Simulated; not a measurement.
# Rb3Au3Sb2, PBE: a self-consistent calculation at fixed positions

Program: an electronic-structure code (development build), plane waves with its own PAW datasets. The cell is strained, with displaced atoms. It was generated, and needn't be a real material.

## Input

Lengths are in Å, energies in eV and positions fractional. Keys for the starting density, mixing and convergence are left out.

```yaml
crystal:
  lattice:
    - [3.146961, 5.51605, -0.079195]
    - [-3.141895, 5.513125, -0.000165]
    - [-3.232267, 1.785315, 7.190752]
  atoms:
    - { symbol: Rb, position: [0.497165, 0.999619, 0.49736] }
    - { symbol: Rb, position: [0.084448, 0.835622, 0.250323] }
    - { symbol: Rb, position: [0.911429, 0.155593, 0.758371] }
    - { symbol: Au, position: [0.506538, 0.512107, 0.994992] }
    - { symbol: Au, position: [0.999084, 0.505467, 0.999358] }
    - { symbol: Au, position: [0.498505, 0.990634, 0.995474] }
    - { symbol: Sb, position: [0.263624, 0.492481, 0.751251] }
    - { symbol: Sb, position: [0.766607, 0.492715, 0.260846] }
kpoints:
  mp_grid: { grid: [4, 4, 3], shift: [0.5, 0.0, 0.5] }
magnetization:
  spin_polarized: false
scf:
  occupations: { method: fermi_dirac, width: 0.0145 }
  lower_state_search: "off"
hamiltonian:
  pseudopotentials: { kind: paw }
  xc: pbe
basis:
  ecutwfc: 420
```

## Result

- Free energy: -62222.2026 eV per cell, -7777.7753 eV per atom (its zero depends on the PAW datasets)
- Energy extrapolated to zero smearing: -62222.2026 eV per cell
- Valence electrons: 114
- k-points at the start of the run: 24
- Spin: not polarised

Electrons near each atom are the smooth valence density's integral over a sphere (radii in Å: Rb 1.40, Au 1.40, Sb 1.40). The spheres may overlap, only waves up to 11 Å⁻¹ are summed, and the values aren't ionic charges.

| Atom | Electrons |
|---|---|
| Rb 1 | 7.45 |
| Rb 2 | 7.49 |
| Rb 3 | 7.49 |
| Au 4 | 17.93 |
| Au 5 | 17.89 |
| Au 6 | 17.96 |
| Sb 7 | 13.36 |
| Sb 8 | 13.35 |

Long-wave Fourier components of the smooth valence density, as its integral over the cell times exp(-iG·r), in electrons:

| h k l | d, Å | Re | Im |
|---|---|---|---|
| 0 0 1 | 7.162 | 44.1 | 1.00 |
| 1 1 0 | 5.360 | -11.2 | -2.16 |
| 0 1 1 | 5.311 | -10.6 | 2.49 |
| 1 0 0 | 5.259 | -11.1 | 0.61 |
| 1 0 -1 | 4.928 | -26.6 | 3.13 |
| 1 1 1 | 4.877 | -27.3 | -0.07 |
| 0 1 0 | 4.840 | -26.5 | 1.73 |
| 1 1 -1 | 3.876 | 8.00 | -2.69 |
| 0 1 2 | 3.857 | 7.20 | 1.88 |
| 1 0 1 | 3.776 | 6.98 | -2.81 |
| 0 0 2 | 3.581 | 14.8 | 4.00 |
| 1 0 -2 | 3.426 | -24.6 | 1.44 |
| 1 1 2 | 3.366 | -24.2 | -2.33 |
| 0 1 -1 | 3.353 | -24.6 | 1.92 |

This state isn't known to be the ground state.
